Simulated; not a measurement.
# F3Mo, a composed functional: a self-consistent calculation at fixed positions

Program: an electronic-structure code (development build), plane waves with its own PAW datasets. The cell is a crystal's, with a point defect. It was generated, and needn't be a real material.

## Input

Lengths are in Å, energies in eV and positions fractional. Keys for the starting density, mixing and convergence are left out.

```yaml
crystal:
  lattice:
    - [3.83588, -0.004504, -0.035204]
    - [-0.004504, 3.8213, -0.02219]
    - [-0.035204, -0.02219, 3.813614]
  atoms:
    - { symbol: F, position: [0.49816, 0.98069, 0.994379] }
    - { symbol: Mo, position: [0.998163, 0.503856, 0.999561] }
    - { symbol: F, position: [0.993918, 0.005068, 0.506355] }
    - { symbol: F, position: [0.006919, 0.995635, 0.992777] }
kpoints:
  mp_grid: { grid: [5, 5, 5], shift: [0.0, 0.5, 0.0] }
magnetization:
  spin_polarized: false
scf:
  occupations: { method: fermi_dirac }
  lower_state_search: "off"
hamiltonian:
  pseudopotentials: { kind: paw }
  xc: { exchange: pbe, correlation: lyp }
basis:
  ecutwfc: 420
```

## Result

- Free energy: -7373.2600 eV per cell, -1843.3150 eV per atom (its zero depends on the PAW datasets)
- Energy extrapolated to zero smearing: -7373.1497 eV per cell
- Valence electrons: 35
- k-points at the start of the run: 63
- Spin: not polarised

Electrons near each atom are the smooth valence density's integral over a sphere (radii in Å: F 0.96, Mo 1.40). The spheres may overlap, only waves up to 11 Å⁻¹ are summed, and the values aren't ionic charges.

| Atom | Electrons |
|---|---|
| F 1 | 6.64 |
| Mo 2 | 12.38 |
| F 3 | 6.64 |
| F 4 | 6.87 |

Long-wave Fourier components of the smooth valence density, as the integral over the cell of the density times exp(-iG·r), in electrons:

| h k l | d, Å | Re | Im |
|---|---|---|---|
| 1 0 0 | 3.835 | 15.0 | 0.02 |
| 0 1 0 | 3.821 | 8.86 | 0.95 |
| 0 0 1 | 3.813 | 15.0 | 0.73 |
| 1 0 -1 | 2.729 | 1.64 | -0.66 |
| 0 1 -1 | 2.715 | -1.86 | 0.53 |
| 1 -1 0 | 2.710 | -1.85 | 0.34 |
| 1 1 0 | 2.704 | -1.80 | -0.65 |
| 0 1 1 | 2.683 | -1.87 | 1.69 |
| 1 0 1 | 2.679 | 1.58 | -0.13 |
| 1 1 -1 | 2.228 | -9.76 | -0.81 |
| 1 -1 -1 | 2.214 | -9.66 | -0.52 |
| 1 -1 1 | 2.204 | -9.62 | -0.12 |
| 1 1 1 | 2.184 | -9.47 | -0.40 |
| 2 0 0 | 1.918 | 15.3 | 0.13 |

This state isn't known to be the ground state.
